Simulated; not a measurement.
# Ta4Tb6N12, PBE +U: a self-consistent calculation at fixed positions

Program: an electronic-structure code (development build), plane waves with its own PAW datasets. The cell is a known structure type with other elements put in, then strained and with its atoms displaced. It was generated, and needn't be a real material.

## Input

Lengths are in Å, energies in eV and positions fractional. Keys for the starting density, mixing and convergence are left out.

```yaml
crystal:
  lattice:
    - [-0.257973, 8.003166, -0.260175]
    - [3.865029, -0.128986, -0.012559]
    - [1.899595, 2.263333, -10.537399]
  atoms:
    - { symbol: Ta, position: [0.190827, 0.448688, 0.194815] }
    - { symbol: Ta, position: [0.703791, 0.401367, 0.196831] }
    - { symbol: Ta, position: [0.295063, 0.594181, 0.795744] }
    - { symbol: Ta, position: [0.78822, 0.605587, 0.795554] }
    - { symbol: Tb, position: [0.992737, 0.99778, 0.004667], spin: 6.0 }
    - { symbol: Tb, position: [0.496875, 0.997905, 0.990538], spin: 6.0 }
    - { symbol: Tb, position: [0.407234, 0.857056, 0.359301], spin: -6.0 }
    - { symbol: Tb, position: [0.896302, 0.81084, 0.360622], spin: 6.0 }
    - { symbol: Tb, position: [0.079959, 0.163296, 0.656476], spin: -6.0 }
    - { symbol: Tb, position: [0.582924, 0.184354, 0.641935], spin: 6.0 }
    - { symbol: "N", position: [0.136711, 0.300506, 0.393467] }
    - { symbol: "N", position: [0.641743, 0.2983, 0.400205] }
    - { symbol: "N", position: [0.350677, 0.688731, 0.616128] }
    - { symbol: "N", position: [0.852301, 0.735191, 0.604337] }
    - { symbol: "N", position: [0.460837, 0.393311, 0.178004] }
    - { symbol: "N", position: [0.962669, 0.378132, 0.184144] }
    - { symbol: "N", position: [0.197188, 0.935531, 0.17963] }
    - { symbol: "N", position: [0.717771, 0.926689, 0.176679] }
    - { symbol: "N", position: [0.034999, 0.606378, 0.844861] }
    - { symbol: "N", position: [0.532599, 0.57716, 0.81873] }
    - { symbol: "N", position: [0.285111, 0.065495, 0.834488] }
    - { symbol: "N", position: [0.783136, 0.078037, 0.824935] }
kpoints:
  mp_grid: { grid: [3, 5, 2], shift: [0.5, 0.0, 0.5] }
magnetization:
  spin_polarized: true
scf:
  occupations: { method: methfessel_paxton, width: 0.0113 }
hamiltonian:
  pseudopotentials: { kind: paw }
  xc: pbe
  hubbard:
    sites: [{ species: Tb, l: f, u_eff: 3.49 }]
    projectors: all-electron-ortho-atomic
basis:
  ecutwfc: 420
```

## Result

- Free energy: -104021.5648 eV per cell, -4728.2529 eV per atom (its zero depends on the PAW datasets)
- Energy extrapolated to zero smearing: -104021.5648 eV per cell
- Valence electrons: 226
- k-points at the start of the run: 15
- Spin: collinear

Electrons near each atom are the smooth valence density's integral over a sphere (radii in Å: Ta 1.40, Tb 1.40, N 1.02). The spheres may overlap, only waves up to 11 Å⁻¹ are summed, and the values aren't ionic charges. The spin moments are the program's own, from other spheres that don't overlap.

| Atom | Electrons | Spin moment, μB |
|---|---|---|
| Ta 1 | 12.26 | 0.00 |
| Ta 2 | 12.05 | 0.00 |
| Ta 3 | 12.35 | 0.00 |
| Ta 4 | 12.09 | 0.00 |
| Tb 5 | 16.67 | 5.91 |
| Tb 6 | 16.62 | 5.92 |
| Tb 7 | 16.56 | -5.91 |
| Tb 8 | 16.59 | 5.94 |
| Tb 9 | 16.63 | -5.87 |
| Tb 10 | 16.62 | 5.89 |
| N 11 | 4.69 | 0.01 |
| N 12 | 4.73 | -0.01 |
| N 13 | 4.89 | 0.01 |
| N 14 | 4.78 | 0.00 |
| N 15 | 4.92 | 0.00 |
| N 16 | 5.12 | -0.01 |
| N 17 | 5.10 | 0.00 |
| N 18 | 5.11 | 0.00 |
| N 19 | 4.94 | 0.01 |
| N 20 | 5.05 | -0.01 |
| N 21 | 5.06 | 0.00 |
| N 22 | 5.09 | 0.00 |

Long-wave Fourier components of the smooth valence density, as its integral over the cell times exp(-iG·r), in electrons:

| h k l | d, Å | Re | Im |
|---|---|---|---|
| 0 0 1 | 10.450 | 9.27 | 1.89 |
| 1 0 0 | 7.746 | 0.60 | 2.24 |
| 1 0 1 | 7.123 | 3.23 | -4.25 |
| 1 0 -1 | 5.595 | 0.75 | 0.86 |
| 0 0 2 | 5.225 | -33.4 | 1.32 |
| 1 0 2 | 4.934 | -1.12 | -1.43 |
| 2 0 1 | 3.965 | 18.2 | 0.71 |
| 1 0 -2 | 3.906 | -1.52 | 3.69 |
| 2 0 0 | 3.873 | 19.1 | 1.70 |
| 0 1 1 | 3.801 | 15.3 | 0.69 |
| 0 1 0 | 3.788 | 22.3 | 0.81 |
| 2 0 2 | 3.561 | -0.65 | 1.48 |
| 1 -1 0 | 3.560 | -0.97 | -2.44 |
| 1 0 3 | 3.519 | -0.39 | -3.68 |

This state isn't known to be the ground state. An open f shell has many self-consistent states, and a run often ends in a higher one.
